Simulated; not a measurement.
# Ba3Cd2Ge4, PBE: a self-consistent calculation at fixed positions

Program: an electronic-structure code (development build), plane waves with its own PAW datasets. The cell is a known structure type with other elements put in, then strained and with its atoms displaced. It was generated, and needn't be a real material.

## Input

Lengths are in Å, energies in eV and positions fractional. Keys for the starting density, mixing and convergence are left out.

```yaml
crystal:
  lattice:
    - [-0.076429, 4.730399, -0.062783]
    - [8.661898, -2.508941, -0.038155]
    - [2.950423, 0.04448, -6.861683]
  atoms:
    - { symbol: Ba, position: [0.116622, 0.295689, 0.421863] }
    - { symbol: Ba, position: [0.905467, 0.706311, 0.580387] }
    - { symbol: Ba, position: [0.030629, 0.998306, 0.034703] }
    - { symbol: Cd, position: [0.362015, 0.650011, 0.973124] }
    - { symbol: Cd, position: [0.74663, 0.379325, 0.989152] }
    - { symbol: Ge, position: [0.195476, 0.386186, 0.878303] }
    - { symbol: Ge, position: [0.83604, 0.615834, 0.16977] }
    - { symbol: Ge, position: [0.464418, 0.977117, 0.688569] }
    - { symbol: Ge, position: [0.567878, 0.04317, 0.348031] }
kpoints:
  mp_grid: { grid: [4, 3, 3], shift: [0.0, 0.5, 0.5] }
magnetization:
  spin_polarized: false
scf:
  occupations: { method: fermi_dirac }
  lower_state_search: "off"
hamiltonian:
  pseudopotentials: { kind: paw }
  xc: pbe
basis:
  ecutwfc: 420
```

## Result

- Free energy: -51539.2730 eV per cell, -5726.5859 eV per atom (its zero depends on the PAW datasets)
- Energy extrapolated to zero smearing: -51539.1606 eV per cell
- Valence electrons: 126
- k-points at the start of the run: 19
- Spin: not polarised

Electrons near each atom are the smooth valence density's integral over a sphere (radii in Å: Ba 1.40, Cd 1.40, Ge 1.40). The spheres may overlap, only waves up to 11 Å⁻¹ are summed, and the values aren't ionic charges.

| Atom | Electrons |
|---|---|
| Ba 1 | 7.38 |
| Ba 2 | 7.36 |
| Ba 3 | 7.41 |
| Cd 4 | 18.84 |
| Cd 5 | 18.95 |
| Ge 6 | 13.16 |
| Ge 7 | 12.86 |
| Ge 8 | 12.87 |
| Ge 9 | 12.89 |

Long-wave Fourier components of the smooth valence density, as its integral over the cell times exp(-iG·r), in electrons:

| h k l | d, Å | Re | Im |
|---|---|---|---|
| 0 1 0 | 7.890 | -14.9 | 0.87 |
| 0 0 1 | 6.836 | 33.5 | 1.77 |
| 0 1 1 | 6.663 | -36.0 | 0.51 |
| 1 -1 0 | 4.580 | -21.6 | 2.65 |
| 1 0 0 | 4.478 | -8.13 | 3.37 |
| 0 1 -1 | 4.368 | -35.4 | 1.97 |
| 0 2 1 | 4.234 | -19.8 | 5.85 |
| 1 0 1 | 4.013 | 22.5 | -8.14 |
| 1 -1 -1 | 3.975 | 13.9 | 7.17 |
| 0 2 0 | 3.945 | 15.4 | -1.65 |
| 0 1 2 | 3.732 | -1.48 | -8.58 |
| 1 -1 1 | 3.655 | -10.1 | 1.25 |
| 1 -2 0 | 3.590 | -14.9 | -4.02 |
| 1 -2 -1 | 3.574 | 31.1 | -7.81 |

This state isn't known to be the ground state.
